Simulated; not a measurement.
# Mn2Ca3Ge4Al2, a composed functional: a self-consistent calculation at fixed positions

Program: an electronic-structure code (development build), plane waves with its own PAW datasets. The cell is a stack of two films. It was generated, and needn't be a real material.

## Input

Lengths are in Å, energies in eV and positions fractional. Keys for the starting density, mixing and convergence are left out.

```yaml
crystal:
  lattice:
    - [7.045112, -0.010135, -0.041757]
    - [-0.005897, 4.133647, -0.063454]
    - [-0.047889, -0.125071, 8.56846]
  atoms:
    - { symbol: Mn, position: [0.886433, 0.401896, 0.127017] }
    - { symbol: Mn, position: [0.882497, 0.905881, 0.380963] }
    - { symbol: Ca, position: [0.53513, 0.899217, 0.128176] }
    - { symbol: Ca, position: [0.207495, 0.386901, 0.389893] }
    - { symbol: Ge, position: [0.071873, 0.917703, 0.130956] }
    - { symbol: Ge, position: [0.639399, 0.398489, 0.389208] }
    - { symbol: Ca, position: [0.820884, 0.911365, 0.911872] }
    - { symbol: Al, position: [0.450415, 0.420656, 0.763789] }
    - { symbol: Al, position: [0.194076, 0.926333, 0.632802] }
    - { symbol: Ge, position: [0.086915, 0.410226, 0.785836] }
    - { symbol: Ge, position: [0.550309, 0.908437, 0.618459] }
kpoints:
  mp_grid: { grid: [3, 4, 2], shift: [0.0, 0.0, 0.0] }
magnetization:
  spin_polarized: false
scf:
  occupations: { method: fermi_dirac }
  lower_state_search: "off"
hamiltonian:
  pseudopotentials: { kind: paw }
  xc: { exchange: slater, correlation: lda }
basis:
  ecutwfc: 420
```

## Result

- Free energy: -30885.7550 eV per cell, -2807.7959 eV per atom (its zero depends on the PAW datasets)
- Energy extrapolated to zero smearing: -30885.5325 eV per cell
- Valence electrons: 122
- k-points at the start of the run: 14
- Spin: not polarised

Electrons near each atom are the smooth valence density's integral over a sphere (radii in Å: Mn 1.40, Ca 1.40, Ge 1.40, Al 1.40). The spheres may overlap, only waves up to 11 Å⁻¹ are summed, and the values aren't ionic charges.

| Atom | Electrons |
|---|---|
| Mn 1 | 14.44 |
| Mn 2 | 14.22 |
| Ca 3 | 8.48 |
| Ca 4 | 8.53 |
| Ge 5 | 13.14 |
| Ge 6 | 12.83 |
| Ca 7 | 8.74 |
| Al 8 | 2.08 |
| Al 9 | 2.20 |
| Ge 10 | 12.94 |
| Ge 11 | 12.98 |

Long-wave Fourier components of the smooth valence density, as its integral over the cell times exp(-iG·r), in electrons:

| h k l | d, Å | Re | Im |
|---|---|---|---|
| 0 0 1 | 8.565 | -2.85 | -19.5 |
| 1 0 0 | 7.045 | 19.3 | 18.7 |
| 1 0 -1 | 5.472 | 7.25 | 8.72 |
| 1 0 1 | 5.410 | 32.1 | -10.9 |
| 0 0 2 | 4.282 | -4.80 | -1.45 |
| 0 1 0 | 4.132 | 7.13 | 1.89 |
| 0 1 -1 | 3.766 | 2.74 | 3.87 |
| 0 1 1 | 3.679 | 1.49 | 0.25 |
| 1 0 -2 | 3.678 | -2.19 | 1.71 |
| 1 0 2 | 3.641 | -13.5 | 16.7 |
| 1 -1 0 | 3.569 | -0.06 | 11.8 |
| 1 1 0 | 3.559 | -10.4 | 2.65 |
| 2 0 0 | 3.522 | 17.0 | -12.8 |
| 1 1 -1 | 3.325 | 2.10 | 13.0 |

This state isn't known to be the ground state.
